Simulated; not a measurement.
# Se4SnCdCu2, PBE: a self-consistent calculation at fixed positions

Program: an electronic-structure code (development build), plane waves with its own PAW datasets. The cell matches entry 1531985 of the Crystallography Open Database, at 1.025 times its volume per atom.

## Input

Lengths are in Å, energies in eV and positions fractional. Keys for the starting density, mixing and convergence are left out.

```yaml
crystal:
  lattice:
    - [0.0, 5.882393, 0.0]
    - [5.882393, 0.0, 0.0]
    - [2.941196, 2.941196, -5.749543]
  atoms:
    - { symbol: Se, position: [0.39975, 0.39975, 0.7247] }
    - { symbol: Se, position: [0.60025, 0.12445, 0.2753] }
    - { symbol: Se, position: [0.87555, 0.87555, 0.7247] }
    - { symbol: Se, position: [0.12445, 0.60025, 0.2753] }
    - { symbol: Sn, position: [0.5, 0.5, 0.0] }
    - { symbol: Cd, position: [0.0, 0.0, 0.0] }
    - { symbol: Cu, position: [0.75, 0.25, 0.5] }
    - { symbol: Cu, position: [0.25, 0.75, 0.5] }
kpoints:
  mp_grid: { grid: [4, 4, 3], shift: [0.5, 0.5, 0.5] }
magnetization:
  spin_polarized: false
scf:
  occupations: { method: fermi_dirac }
  lower_state_search: "off"
hamiltonian:
  pseudopotentials: { kind: paw }
  xc: pbe
basis:
  ecutwfc: 420
```

## Result

- Free energy: -49408.1751 eV per cell, -6176.0219 eV per atom (its zero depends on the PAW datasets)
- Energy extrapolated to zero smearing: -49408.1718 eV per cell
- Valence electrons: 136
- k-points at the start of the run: 16
- Spin: not polarised

Electrons near each atom are the smooth valence density's integral over a sphere (radii in Å: Se 1.40, Sn 1.40, Cd 1.40, Cu 1.40). The spheres may overlap, only waves up to 11 Å⁻¹ are summed, and the values aren't ionic charges.

| Atom | Electrons |
|---|---|
| Se 1 | 15.12 |
| Se 2 | 15.12 |
| Se 3 | 15.12 |
| Se 4 | 15.12 |
| Sn 5 | 12.37 |
| Cd 6 | 18.71 |
| Cu 7 | 18.55 |
| Cu 8 | 18.55 |

Long-wave Fourier components of the smooth valence density, as its integral over the cell times exp(-iG·r), in electrons:

| h k l | d, Å | Re | Im |
|---|---|---|---|
| 0 0 1 | 5.750 | -14.7 | 0.00 |
| 0 1 1 | 5.237 | 3.22 | 0.00 |
| 1 0 1 | 5.237 | 3.22 | 0.00 |
| 0 1 0 | 5.237 | 3.22 | 0.00 |
| 1 0 0 | 5.237 | 3.22 | 0.00 |
| 1 1 1 | 4.160 | -6.47 | 0.00 |
| 1 -1 0 | 4.160 | -6.47 | 0.00 |
| 1 1 0 | 3.370 | 53.8 | 45.9 |
| 1 -1 1 | 3.370 | 53.8 | 45.9 |
| 1 -1 -1 | 3.370 | 53.8 | -45.9 |
| 1 1 2 | 3.370 | 53.8 | -45.9 |
| 0 1 2 | 3.211 | 8.49 | 0.00 |
| 0 1 -1 | 3.211 | 8.49 | 0.00 |
| 1 0 2 | 3.211 | 8.49 | 0.00 |

This state isn't known to be the ground state.
